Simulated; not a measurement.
# Hg4In8S16, PBE: a self-consistent calculation at fixed positions

Program: an electronic-structure code (development build), plane waves with its own PAW datasets. The cell is a slab in vacuum. It was generated, and needn't be a real material.

## Input

Lengths are in Å, energies in eV and positions fractional. Keys for the starting density, mixing and convergence are left out.

```yaml
crystal:
  lattice:
    - [7.514032, 0.0, 0.0]
    - [3.708204, -6.507101, 0.0]
    - [0.0, 0.0, 24.089419]
  atoms:
    - { symbol: Hg, position: [0.081249, 0.094361, 0.067346] }
    - { symbol: Hg, position: [0.414928, 0.422503, 0.324215] }
    - { symbol: Hg, position: [0.421304, 0.421767, 0.131511] }
    - { symbol: Hg, position: [0.739317, 0.768566, 0.38597] }
    - { symbol: In, position: [0.917953, 0.926926, 0.229784] }
    - { symbol: In, position: [0.241322, 0.2558, 0.484707] }
    - { symbol: In, position: [0.407939, 0.926205, 0.229888] }
    - { symbol: In, position: [0.742349, 0.25875, 0.483282] }
    - { symbol: In, position: [0.914772, 0.425645, 0.229343] }
    - { symbol: In, position: [0.239737, 0.760336, 0.483428] }
    - { symbol: In, position: [0.752576, 0.757181, 0.101005] }
    - { symbol: In, position: [0.077969, 0.082983, 0.357205] }
    - { symbol: S, position: [0.610031, 0.603, 0.167102] }
    - { symbol: S, position: [0.928608, 0.937258, 0.422341] }
    - { symbol: S, position: [0.449726, 0.904434, 0.032702] }
    - { symbol: S, position: [0.790362, 0.233797, 0.285932] }
    - { symbol: S, position: [0.600092, 0.049445, 0.167276] }
    - { symbol: S, position: [0.9271, 0.39051, 0.421863] }
    - { symbol: S, position: [0.086625, 0.091205, 0.173288] }
    - { symbol: S, position: [0.411404, 0.420716, 0.431339] }
    - { symbol: S, position: [0.046088, 0.610905, 0.168291] }
    - { symbol: S, position: [0.375018, 0.942623, 0.423755] }
    - { symbol: S, position: [0.910145, 0.904492, 0.036458] }
    - { symbol: S, position: [0.23557, 0.231535, 0.28654] }
    - { symbol: S, position: [0.424144, 0.429261, 0.027813] }
    - { symbol: S, position: [0.749734, 0.750693, 0.280521] }
    - { symbol: S, position: [0.901885, 0.45723, 0.033449] }
    - { symbol: S, position: [0.225149, 0.796092, 0.288135] }
kpoints:
  mp_grid: { grid: [3, 3, 1], shift: [0.5, 0.5, 0.0] }
magnetization:
  spin_polarized: false
scf:
  occupations: { method: fermi_dirac }
  lower_state_search: "off"
hamiltonian:
  pseudopotentials: { kind: paw }
  xc: pbe
basis:
  ecutwfc: 420
```

## Result

- Free energy: -114470.2588 eV per cell, -4088.2235 eV per atom (its zero depends on the PAW datasets)
- Energy extrapolated to zero smearing: -114469.9523 eV per cell
- Valence electrons: 280
- k-points at the start of the run: 5
- Spin: not polarised

Electrons near each atom are the smooth valence density's integral over a sphere (radii in Å: Hg 1.40, In 1.40, S 1.32). The spheres may overlap, only waves up to 11 Å⁻¹ are summed, and the values aren't ionic charges.

| Atom | Electrons |
|---|---|
| Hg 1 | 18.61 |
| Hg 2 | 18.55 |
| Hg 3 | 18.58 |
| Hg 4 | 18.60 |
| In 5 | 11.66 |
| In 6 | 11.46 |
| In 7 | 11.66 |
| In 8 | 11.45 |
| In 9 | 11.67 |
| In 10 | 11.46 |
| In 11 | 11.63 |
| In 12 | 11.62 |
| S 13 | 5.44 |
| S 14 | 5.47 |
| S 15 | 5.03 |
| S 16 | 5.48 |
| S 17 | 5.42 |
| S 18 | 5.40 |
| S 19 | 5.44 |
| S 20 | 5.40 |
| S 21 | 5.42 |
| S 22 | 5.44 |
| S 23 | 5.10 |
| S 24 | 5.46 |
| S 25 | 4.87 |
| S 26 | 5.46 |
| S 27 | 5.06 |
| S 28 | 5.49 |

Long-wave Fourier components of the smooth valence density, as its integral over the cell times exp(-iG·r), in electrons:

| h k l | d, Å | Re | Im |
|---|---|---|---|
| 0 0 1 | 24.089 | -14.9 | -173 |
| 0 0 2 | 12.045 | 5.43 | -0.87 |
| 0 0 3 | 8.030 | -14.9 | -51.0 |
| 1 0 0 | 6.528 | 8.30 | -6.66 |
| 0 1 0 | 6.507 | 9.10 | -7.56 |
| 1 1 0 | 6.486 | 8.03 | -7.87 |
| 1 0 1 | 6.301 | 5.61 | 3.30 |
| 1 0 -1 | 6.301 | 1.82 | 8.59 |
| 0 1 1 | 6.282 | 3.43 | 1.17 |
| 0 1 -1 | 6.282 | 0.78 | 8.85 |
| 1 1 1 | 6.263 | -7.81 | -4.04 |
| 1 1 -1 | 6.263 | -3.25 | -5.34 |
| 0 0 4 | 6.022 | 9.48 | -1.50 |
| 1 0 2 | 5.739 | 4.08 | -10.2 |

This state isn't known to be the ground state.
